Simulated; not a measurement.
# Ni2Te2, HSE06: a self-consistent calculation at fixed positions

Program: an electronic-structure code (development build), plane waves with its own PAW datasets. The cell matches entry 1538627 of the Crystallography Open Database, at 1.025 times its volume per atom.

## Input

Lengths are in Å, energies in eV and positions fractional. Keys for the starting density, mixing and convergence are left out.

```yaml
crystal:
  lattice:
    - [4.01289426, 0.0, 0.0]
    - [-2.00644713, 3.47526725, 0.0]
    - [0.0, 0.0, 5.4244651]
  atoms:
    - { symbol: Ni, position: [0.0, 0.0, 0.0], spin: 2.0 }
    - { symbol: Ni, position: [0.0, 0.0, 0.5], spin: -2.0 }
    - { symbol: Te, position: [0.3333, 0.6667, 0.25] }
    - { symbol: Te, position: [0.6666, 0.3333, 0.75] }
kpoints:
  mp_grid: { grid: [5, 5, 4], shift: [0, 0, 0] }
magnetization:
  spin_polarized: true
scf:
  occupations: { method: fermi_dirac }
hamiltonian:
  pseudopotentials: { kind: paw }
  xc: hse06
basis:
  ecutwfc: 420
```

## Result

- Free energy: -25645.5230 eV per cell, -6411.3807 eV per atom (its zero depends on the PAW datasets)
- Energy extrapolated to zero smearing: -25645.5105 eV per cell
- Valence electrons: 68
- k-points at the start of the run: 33
- Spin: collinear
- Total spin moment of the cell: about 0.0 μB

Electrons near each atom are the smooth valence density's integral over a sphere (radii in Å: Ni 1.38, Te 1.40). The spheres may overlap, only waves up to 11 Å⁻¹ are summed, and the values aren't ionic charges. The spin moments are the program's own, from other spheres that don't overlap.

| Atom | Electrons | Spin moment, μB |
|---|---|---|
| Ni 1 | 17.54 | 1.13 |
| Ni 2 | 17.54 | -1.13 |
| Te 3 | 14.25 | 0.00 |
| Te 4 | 14.25 | 0.00 |

Long-wave Fourier components of the smooth valence density, as its integral over the cell times exp(-iG·r), in electrons:

| h k l | d, Å | Re | Im |
|---|---|---|---|
| 1 0 0 | 3.475 | 18.4 | 0.00 |
| 1 -1 0 | 3.475 | 18.4 | 0.00 |
| 0 1 0 | 3.475 | 18.4 | 0.00 |
| 1 0 1 | 2.926 | -15.9 | 0.00 |
| 1 0 -1 | 2.926 | 15.9 | 0.00 |
| 1 -1 1 | 2.926 | 15.9 | 0.00 |
| 1 -1 -1 | 2.926 | -15.9 | 0.00 |
| 0 1 1 | 2.926 | 15.9 | 0.00 |
| 0 1 -1 | 2.926 | -15.9 | 0.00 |
| 0 0 2 | 2.712 | 8.78 | 0.00 |
| 1 0 2 | 2.138 | 28.6 | 0.00 |
| 1 0 -2 | 2.138 | 28.6 | 0.00 |
| 1 -1 2 | 2.138 | 28.6 | 0.00 |
| 1 -1 -2 | 2.138 | 28.6 | 0.00 |

This state isn't known to be the ground state.
